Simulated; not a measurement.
# Sb2I3, a composed functional: a self-consistent calculation at fixed positions

Program: an electronic-structure code (development build), plane waves with its own PAW datasets. The cell is a known structure type with other elements put in, at an estimated volume. It was generated, and needn't be a real material.

## Input

Lengths are in Å, energies in eV and positions fractional. Keys for the starting density, mixing and convergence are left out.

```yaml
crystal:
  lattice:
    - [4.467066, 0.0, 0.0]
    - [-2.233533, 3.868595, 0.0]
    - [-2.233533, 1.289532, 10.496733]
  atoms:
    - { symbol: Sb, position: [0.6, 0.4, 0.8] }
    - { symbol: Sb, position: [0.4, 0.6, 0.2] }
    - { symbol: I, position: [0.789, 0.211, 0.367] }
    - { symbol: I, position: [0.211, 0.789, 0.633] }
    - { symbol: I, position: [0.0, 0.0, 0.0] }
kpoints:
  mp_grid: { grid: [5, 5, 2], shift: [0.0, 0.0, 0.5] }
magnetization:
  spin_polarized: false
scf:
  occupations: { method: fermi_dirac }
  lower_state_search: "off"
hamiltonian:
  pseudopotentials: { kind: paw }
  xc: { exchange: r2scan, correlation: pbesol }
basis:
  ecutwfc: 500
```

## Result

- Free energy: -35628.0314 eV per cell, -7125.6063 eV per atom (its zero depends on the PAW datasets)
- Energy extrapolated to zero smearing: -35627.9173 eV per cell
- Valence electrons: 81
- k-points at the start of the run: 15
- Spin: not polarised

Electrons near each atom are the smooth valence density's integral over a sphere (radii in Å: Sb 1.40, I 1.40). The spheres may overlap, only waves up to 11 Å⁻¹ are summed, and the values aren't ionic charges.

| Atom | Electrons |
|---|---|
| Sb 1 | 12.85 |
| Sb 2 | 12.85 |
| I 3 | 15.05 |
| I 4 | 15.05 |
| I 5 | 15.00 |

Long-wave Fourier components of the smooth valence density, as its integral over the cell times exp(-iG·r), in electrons:

| h k l | d, Å | Re | Im |
|---|---|---|---|
| 0 0 1 | 10.497 | 3.23 | 0.00 |
| 0 0 2 | 5.248 | -8.49 | 0.00 |
| 0 1 0 | 3.840 | 0.99 | 0.00 |
| 1 0 0 | 3.840 | 0.99 | 0.00 |
| 1 -1 -1 | 3.840 | 0.99 | 0.00 |
| 0 1 1 | 3.757 | -2.77 | 0.00 |
| 1 0 -1 | 3.757 | -2.77 | 0.00 |
| 1 -1 0 | 3.757 | -2.77 | 0.00 |
| 0 0 3 | 3.499 | 13.6 | 0.00 |
| 0 1 -1 | 3.472 | 7.99 | 0.00 |
| 1 0 1 | 3.472 | 7.99 | 0.00 |
| 1 -1 -2 | 3.472 | 7.99 | 0.00 |
| 0 1 2 | 3.296 | 50.3 | 0.00 |
| 1 0 -2 | 3.296 | 50.3 | 0.00 |

This state isn't known to be the ground state.
